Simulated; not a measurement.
# O8W2Mn2, a composed functional: a self-consistent calculation at fixed positions

Program: an electronic-structure code (development build), plane waves with its own PAW datasets. The cell matches entry 8103676 of the Crystallography Open Database, at 1.002 times its volume per atom.

## Input

Lengths are in Å, energies in eV and positions fractional. Keys for the starting density, mixing and convergence are left out.

```yaml
crystal:
  lattice:
    - [4.82688971, 0.0, 0.0]
    - [0.0, 5.75408321, 0.0]
    - [-0.10282582, 0.0, 4.99223555]
  atoms:
    - { symbol: O, position: [0.2524, 0.3707, 0.3918] }
    - { symbol: O, position: [0.7476, 0.3707, 0.1082] }
    - { symbol: O, position: [0.7476, 0.6293, 0.6082] }
    - { symbol: O, position: [0.2524, 0.6293, 0.8918] }
    - { symbol: O, position: [0.2132, 0.1026, 0.9394] }
    - { symbol: O, position: [0.7868, 0.1026, 0.5606] }
    - { symbol: O, position: [0.7868, 0.8974, 0.0606] }
    - { symbol: O, position: [0.2132, 0.8974, 0.4394] }
    - { symbol: W, position: [0.0, 0.1853, 0.25] }
    - { symbol: W, position: [0.0, 0.8147, 0.75] }
    - { symbol: Mn, position: [0.5, 0.6866, 0.25] }
    - { symbol: Mn, position: [0.5, 0.3134, 0.75] }
kpoints:
  mp_grid: { grid: [4, 3, 4], shift: [0.5, 0.5, 0.0] }
magnetization:
  spin_polarized: false
scf:
  occupations: { method: fermi_dirac }
  lower_state_search: "off"
hamiltonian:
  pseudopotentials: { kind: paw }
  xc: { exchange: r2scan, correlation: pbe }
basis:
  ecutwfc: 500
```

## Result

- Free energy: -33146.1647 eV per cell, -2762.1804 eV per atom (its zero depends on the PAW datasets)
- Energy extrapolated to zero smearing: -33145.9544 eV per cell
- Valence electrons: 106
- k-points at the start of the run: 16
- Spin: not polarised

Electrons near each atom are the smooth valence density's integral over a sphere (radii in Å: O 0.95, W 1.40, Mn 1.40). The spheres may overlap, only waves up to 11 Å⁻¹ are summed, and the values aren't ionic charges.

| Atom | Electrons |
|---|---|
| O 1 | 5.84 |
| O 2 | 5.84 |
| O 3 | 5.84 |
| O 4 | 5.84 |
| O 5 | 5.80 |
| O 6 | 5.80 |
| O 7 | 5.80 |
| O 8 | 5.80 |
| W 9 | 13.65 |
| W 10 | 13.65 |
| Mn 11 | 14.19 |
| Mn 12 | 14.19 |

Long-wave Fourier components of the smooth valence density, as its integral over the cell times exp(-iG·r), in electrons:

| h k l | d, Å | Re | Im |
|---|---|---|---|
| 0 1 0 | 5.754 | 1.19 | 0.00 |
| 1 0 0 | 4.826 | -0.07 | 0.00 |
| 0 1 1 | 3.771 | 0.58 | 0.00 |
| 0 1 -1 | 3.771 | -0.58 | 0.00 |
| 1 1 0 | 3.698 | 19.5 | 0.00 |
| 1 -1 0 | 3.698 | 19.5 | 0.00 |
| 1 1 -1 | 2.994 | 31.2 | 0.00 |
| 1 -1 -1 | 2.994 | -31.2 | 0.00 |
| 1 1 1 | 2.949 | -30.2 | 0.00 |
| 1 -1 1 | 2.949 | 30.2 | 0.00 |
| 0 2 0 | 2.877 | -19.6 | 0.00 |
| 0 0 2 | 2.496 | -15.1 | 0.00 |
| 0 2 1 | 2.493 | -5.95 | 0.00 |
| 0 2 -1 | 2.493 | 5.95 | 0.00 |

This state isn't known to be the ground state.
